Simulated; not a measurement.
# NbNi3, a composed functional +U: a self-consistent calculation at fixed positions

Program: an electronic-structure code (development build), plane waves with its own PAW datasets. The cell is a slab in vacuum. It was generated, and needn't be a real material.

## Input

Lengths are in Å, energies in eV and positions fractional. Keys for the starting density, mixing and convergence are left out.

```yaml
crystal:
  lattice:
    - [4.405294, 0.0, 0.0]
    - [1.347517, -3.27763, 0.0]
    - [0.0, 0.0, 19.5714964]
  atoms:
    - { symbol: Nb, position: [0.35341, 0.889565, 0.56569494] }
    - { symbol: Ni, position: [0.157356, 0.374485, 0.47720387] }
    - { symbol: Ni, position: [0.774151, 0.198429, 0.52263311] }
    - { symbol: Ni, position: [0.555166, 0.680156, 0.43430506] }
kpoints:
  mp_grid: { grid: [5, 6, 1], shift: [0.5, 0.0, 0.0] }
magnetization:
  spin_polarized: false
scf:
  occupations: { method: fermi_dirac, width: 0.0592 }
  lower_state_search: "off"
hamiltonian:
  pseudopotentials: { kind: paw }
  xc: { exchange: { pbe: 0.79, rpw86: 0.21 }, correlation: lyp }
  hubbard:
    projectors: all-electron-ortho-atomic
    sites:
      - { species: Nb, l: d, u: 3.5, j: 0.9 }
      - { species: Ni, l: d, u: 3.91, j: 0.73 }
efield:
  axis: 3
  dipole_correction: true
basis:
  ecutwfc: 420
```

## Result

- Free energy: -22085.2505 eV per cell, -5521.3126 eV per atom (its zero depends on the PAW datasets)
- Energy extrapolated to zero smearing: -22085.2158 eV per cell
- Valence electrons: 67
- k-points at the start of the run: 16
- Spin: not polarised

Electrons near each atom are the smooth valence density's integral over a sphere (radii in Å: Nb 1.40, Ni 1.38). The spheres may overlap, only waves up to 11 Å⁻¹ are summed, and the values aren't ionic charges.

| Atom | Electrons |
|---|---|
| Nb 1 | 11.16 |
| Ni 2 | 17.78 |
| Ni 3 | 17.87 |
| Ni 4 | 17.37 |

Eigenvalues of the Hubbard occupation matrices (for one spin):

- Nb 1 4d: 0.26 0.29 0.44 0.50 0.53
- Ni 2 3d: 0.85 0.87 0.89 0.92 0.94
- Ni 3 3d: 0.85 0.88 0.90 0.91 0.93
- Ni 4 3d: 0.87 0.88 0.91 0.93 0.94

Long-wave Fourier components of the smooth valence density, as the integral over the cell of the density times exp(-iG·r), in electrons:

| h k l | d, Å | Re | Im |
|---|---|---|---|
| 0 0 1 | 19.572 | -63.4 | -2.09 |
| 0 0 2 | 9.786 | 53.6 | 4.04 |
| 0 0 3 | 6.524 | -39.9 | -5.53 |
| 0 0 4 | 4.893 | 25.2 | 6.18 |
| 1 0 0 | 4.074 | -8.92 | 0.67 |
| 1 0 1 | 3.989 | 8.10 | 1.97 |
| 1 0 -1 | 3.989 | 6.55 | -3.60 |
| 0 0 5 | 3.914 | -11.9 | -5.72 |
| 1 0 2 | 3.761 | -3.69 | -3.81 |
| 1 0 -2 | 3.761 | -2.18 | 6.16 |
| 1 0 3 | 3.456 | -3.75 | 4.55 |
| 1 0 -3 | 3.456 | -2.52 | -7.67 |
| 0 1 0 | 3.278 | -5.90 | -6.20 |
| 0 0 6 | 3.262 | 1.70 | 4.15 |

This state isn't known to be the ground state. Spin polarisation was switched off, and a magnetic state may lie much lower.
